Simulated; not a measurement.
# Cd2F2As2S6, r2SCAN: a self-consistent calculation at fixed positions

Program: an electronic-structure code (development build), plane waves with its own PAW datasets. The cell is a known structure type with other elements put in, then strained and with its atoms displaced. It was generated, and needn't be a real material.

## Input

Lengths are in Å, energies in eV and positions fractional. Keys for the starting density, mixing and convergence are left out.

```yaml
crystal:
  lattice:
    - [-7.216507, -0.023137, -0.118268]
    - [-1.288883, -5.464517, 3.118417]
    - [-1.255114, 5.357815, 2.934014]
  atoms:
    - { symbol: Cd, position: [0.753045, 0.985694, 0.032704] }
    - { symbol: Cd, position: [0.224531, 0.03756, 0.00064] }
    - { symbol: F, position: [0.216118, 0.710716, 0.322217] }
    - { symbol: F, position: [0.693406, 0.342849, 0.709845] }
    - { symbol: As, position: [0.699712, 0.645637, 0.34839] }
    - { symbol: As, position: [0.212165, 0.36976, 0.66883] }
    - { symbol: S, position: [0.586435, 0.41682, 0.432068] }
    - { symbol: S, position: [0.082697, 0.435205, 0.410184] }
    - { symbol: S, position: [0.030448, 0.197256, 0.755605] }
    - { symbol: S, position: [0.512617, 0.756594, 0.179898] }
    - { symbol: S, position: [0.590635, 0.021008, 0.778452] }
    - { symbol: S, position: [0.067137, 0.76354, 0.024726] }
kpoints:
  mp_grid: { grid: [3, 4, 4], shift: [0.0, 0.5, 0.5] }
magnetization:
  spin_polarized: false
scf:
  occupations: { method: fermi_dirac, width: 0.0937 }
  lower_state_search: "off"
hamiltonian:
  pseudopotentials: { kind: paw }
  xc: r2scan
basis:
  ecutwfc: 500
```

## Result

- Free energy: -33314.5519 eV per cell, -2776.2127 eV per atom (its zero depends on the PAW datasets)
- Energy extrapolated to zero smearing: -33314.4531 eV per cell
- Valence electrons: 120
- k-points at the start of the run: 24
- Spin: not polarised

Electrons near each atom are the smooth valence density's integral over a sphere (radii in Å: Cd 1.40, F 0.96, As 1.40, S 1.32). The spheres may overlap, only waves up to 11 Å⁻¹ are summed, and the values aren't ionic charges.

| Atom | Electrons |
|---|---|
| Cd 1 | 18.97 |
| Cd 2 | 18.83 |
| F 3 | 6.57 |
| F 4 | 6.57 |
| As 5 | 14.50 |
| As 6 | 14.49 |
| S 7 | 5.42 |
| S 8 | 5.31 |
| S 9 | 5.45 |
| S 10 | 5.32 |
| S 11 | 5.36 |
| S 12 | 5.46 |

Long-wave Fourier components of the smooth valence density, as its integral over the cell times exp(-iG·r), in electrons:

| h k l | d, Å | Re | Im |
|---|---|---|---|
| 1 0 0 | 6.698 | 1.70 | -0.14 |
| 0 1 -1 | 5.409 | 16.9 | 1.81 |
| 0 1 0 | 5.385 | 10.7 | -0.68 |
| 0 0 1 | 5.233 | 15.3 | -2.36 |
| 1 1 0 | 5.082 | -9.64 | -4.42 |
| 1 0 1 | 4.978 | 16.0 | 4.49 |
| 1 -1 1 | 4.222 | -4.99 | -4.57 |
| 1 1 -1 | 4.194 | 10.8 | 7.68 |
| 1 -1 0 | 3.655 | 11.8 | 6.25 |
| 1 0 -1 | 3.598 | -4.32 | -5.34 |
| 2 1 0 | 3.380 | -13.9 | 8.68 |
| 2 0 1 | 3.356 | -12.3 | 7.41 |
| 2 0 0 | 3.349 | -43.4 | -33.3 |
| 1 1 1 | 3.268 | -3.38 | -0.75 |

This state isn't known to be the ground state.
